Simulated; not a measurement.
# Li2O2Cu, a composed functional: a self-consistent calculation at fixed positions

Program: an electronic-structure code (development build), plane waves with its own PAW datasets. The cell is strained, with displaced atoms. It was generated, and needn't be a real material.

## Input

Lengths are in Å, energies in eV and positions fractional. Keys for the starting density, mixing and convergence are left out.

```yaml
crystal:
  lattice:
    - [0.034056, 2.817427, -0.005648]
    - [3.540361, 0.043548, 0.014649]
    - [1.768406, 1.439757, -4.60409]
  atoms:
    - { symbol: Li, position: [0.725407, 0.718809, 0.56053] }
    - { symbol: Li, position: [0.287345, 0.291348, 0.428459] }
    - { symbol: O, position: [0.658735, 0.149451, 0.709809] }
    - { symbol: O, position: [0.3492, 0.856392, 0.287266] }
    - { symbol: Cu, position: [0.005922, 0.9934, 0.006115], spin: 1.0 }
kpoints:
  mp_grid: { grid: [7, 5, 4], shift: [0, 0, 0] }
magnetization:
  spin_polarized: true
scf:
  occupations: { method: fermi_dirac }
hamiltonian:
  pseudopotentials: { kind: paw }
  xc:
    exchange: pbe
    correlation: pbe
    exx: { coeff: 0.414, omega: 0.178 }
basis:
  ecutwfc: 420
```

## Result

- Free energy: -8170.1684 eV per cell, -1634.0337 eV per atom (its zero depends on the PAW datasets)
- Energy extrapolated to zero smearing: -8170.1684 eV per cell
- Valence electrons: 37
- k-points at the start of the run: 71
- Spin: collinear
- Total spin moment of the cell: about 1.0 μB

Electrons near each atom are the smooth valence density's integral over a sphere (radii in Å: Li 1.40, O 0.95, Cu 1.40). The spheres may overlap, only waves up to 11 Å⁻¹ are summed, and the values aren't ionic charges. The spin moments are the program's own, from other spheres that don't overlap.

| Atom | Electrons | Spin moment, μB |
|---|---|---|
| Li 1 | 4.35 | 0.00 |
| Li 2 | 4.29 | 0.00 |
| O 3 | 5.80 | 0.12 |
| O 4 | 5.84 | 0.12 |
| Cu 5 | 19.11 | 0.78 |

Long-wave Fourier components of the smooth valence density, as its integral over the cell times exp(-iG·r), in electrons:

| h k l | d, Å | Re | Im |
|---|---|---|---|
| 0 0 1 | 4.608 | 9.61 | -0.79 |
| 0 1 0 | 3.313 | 20.1 | 0.54 |
| 0 1 1 | 3.295 | 20.4 | -0.01 |
| 1 0 1 | 2.697 | 7.20 | -0.94 |
| 1 0 0 | 2.691 | 8.21 | -0.37 |
| 0 1 -1 | 2.330 | 7.76 | 1.08 |
| 0 1 2 | 2.311 | 7.76 | -0.39 |
| 0 0 2 | 2.304 | 8.35 | -0.93 |
| 1 1 1 | 2.231 | 8.55 | -0.30 |
| 1 -1 0 | 2.178 | 8.48 | -0.94 |
| 1 0 2 | 2.081 | 19.3 | -1.32 |
| 1 0 -1 | 2.072 | 19.6 | -0.32 |
| 1 1 0 | 2.009 | 10.7 | 0.16 |
| 1 1 2 | 2.006 | 9.64 | -0.84 |

This state isn't known to be the ground state.
